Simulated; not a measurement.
# F6GaBa, PBE: a self-consistent calculation at fixed positions

Program: an electronic-structure code (development build), plane waves with its own PAW datasets. The cell is a known structure type with other elements put in, then strained and with its atoms displaced. It was generated, and needn't be a real material.

## Input

Lengths are in Å, energies in eV and positions fractional. Keys for the starting density, mixing and convergence are left out.

```yaml
crystal:
  lattice:
    - [3.683, 2.044737, 2.371289]
    - [-3.694925, 2.126734, 2.316848]
    - [0.065048, -4.170489, 2.343205]
  atoms:
    - { symbol: F, position: [0.237445, 0.916644, 0.241084] }
    - { symbol: F, position: [0.255863, 0.255356, 0.915999] }
    - { symbol: F, position: [0.929652, 0.254412, 0.258983] }
    - { symbol: F, position: [0.750849, 0.079241, 0.745047] }
    - { symbol: F, position: [0.083835, 0.749079, 0.757024] }
    - { symbol: F, position: [0.752343, 0.747211, 0.08017] }
    - { symbol: Ga, position: [0.995492, 0.997042, 0.991163] }
    - { symbol: Ba, position: [0.50031, 0.498726, 0.495596] }
kpoints:
  mp_grid: { grid: [4, 4, 4], shift: [0.0, 0.5, 0.0] }
magnetization:
  spin_polarized: false
scf:
  occupations: { method: fermi_dirac }
  lower_state_search: "off"
hamiltonian:
  pseudopotentials: { kind: paw }
  xc: pbe
basis:
  ecutwfc: 420
```

## Result

- Free energy: -14585.0666 eV per cell, -1823.1333 eV per atom (its zero depends on the PAW datasets)
- Energy extrapolated to zero smearing: -14584.9451 eV per cell
- Valence electrons: 65
- k-points at the start of the run: 32
- Spin: not polarised

Electrons near each atom are the smooth valence density's integral over a sphere (radii in Å: F 0.96, Ga 1.40, Ba 1.40). The spheres may overlap, only waves up to 11 Å⁻¹ are summed, and the values aren't ionic charges.

| Atom | Electrons |
|---|---|
| F 1 | 6.76 |
| F 2 | 6.75 |
| F 3 | 6.75 |
| F 4 | 6.77 |
| F 5 | 6.81 |
| F 6 | 6.79 |
| Ga 7 | 16.62 |
| Ba 8 | 7.29 |

Long-wave Fourier components of the smooth valence density, as its integral over the cell times exp(-iG·r), in electrons:

| h k l | d, Å | Re | Im |
|---|---|---|---|
| 1 0 0 | 4.719 | 16.4 | -0.14 |
| 0 1 0 | 4.710 | 15.3 | 0.29 |
| 0 0 1 | 4.672 | 15.8 | 0.58 |
| 1 -1 0 | 3.688 | 15.3 | -0.10 |
| 0 1 -1 | 3.666 | 14.5 | 0.31 |
| 1 0 -1 | 3.596 | 14.5 | -0.30 |
| 1 0 1 | 3.100 | 12.1 | -0.58 |
| 1 1 0 | 3.065 | 12.3 | 0.85 |
| 0 1 1 | 3.052 | 12.2 | 1.82 |
| 1 -1 1 | 2.933 | 14.7 | -0.97 |
| 1 1 -1 | 2.858 | 15.2 | 0.43 |
| 1 -1 -1 | 2.858 | 15.1 | -0.92 |
| 2 0 0 | 2.360 | -3.58 | -0.22 |
| 0 2 0 | 2.355 | -4.01 | 0.81 |

This state isn't known to be the ground state.
